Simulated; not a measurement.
# HoAs, r2SCAN: a self-consistent calculation at fixed positions

Program: an electronic-structure code (development build), plane waves with its own PAW datasets. The cell is a known structure type with other elements put in, then strained and with its atoms displaced. It was generated, and needn't be a real material.

## Input

Lengths are in Å, energies in eV and positions fractional. Keys for the starting density, mixing and convergence are left out.

```yaml
crystal:
  lattice:
    - [-9.4e-05, 2.876525, 2.876302]
    - [2.875677, 0.000374, 2.875833]
    - [2.876146, 2.876525, -9.4e-05]
  atoms:
    - { symbol: Ho, position: [0.04413, 0.063127, 0.901055] }
    - { symbol: As, position: [0.511946, 0.483504, 0.464167] }
kpoints:
  mp_grid: { grid: [5, 5, 5], shift: [0.0, 0.0, 0.0] }
magnetization:
  spin_polarized: false
scf:
  occupations: { method: fermi_dirac }
  lower_state_search: standard
hamiltonian:
  pseudopotentials: { kind: paw }
  xc: r2scan
basis:
  ecutwfc: 500
```

## Result

- Free energy: -16195.2923 eV per cell, -8097.6461 eV per atom (its zero depends on the PAW datasets)
- Energy extrapolated to zero smearing: -16195.1183 eV per cell
- Valence electrons: 36
- k-points at the start of the run: 63
- Spin: not polarised

Electrons near each atom are the smooth valence density's integral over a sphere (radii in Å: Ho 1.40, As 1.40). The spheres may overlap, only waves up to 11 Å⁻¹ are summed, and the values aren't ionic charges.

| Atom | Electrons |
|---|---|
| Ho 1 | 18.94 |
| As 2 | 14.34 |

Long-wave Fourier components of the smooth valence density, as its integral over the cell times exp(-iG·r), in electrons:

| h k l | d, Å | Re | Im |
|---|---|---|---|
| 0 0 1 | 3.321 | 1.15 | 6.00 |
| 1 0 0 | 3.321 | 3.06 | -3.14 |
| 1 1 1 | 3.321 | 3.91 | -3.49 |
| 0 1 0 | 3.321 | 2.52 | -6.71 |
| 1 0 1 | 2.876 | 22.1 | 5.88 |
| 1 1 0 | 2.876 | 20.1 | -7.85 |
| 0 1 1 | 2.876 | 22.1 | 6.12 |
| 2 1 1 | 2.034 | 16.1 | -1.80 |
| 1 1 2 | 2.034 | 14.5 | 8.48 |
| 1 0 -1 | 2.034 | 12.8 | -9.60 |
| 0 1 -1 | 2.034 | 12.2 | -8.99 |
| 1 -1 0 | 2.034 | 16.6 | -0.14 |
| 1 2 1 | 2.034 | 15.4 | -1.61 |
| 2 1 2 | 1.735 | 1.86 | -0.17 |

This state isn't known to be the ground state.
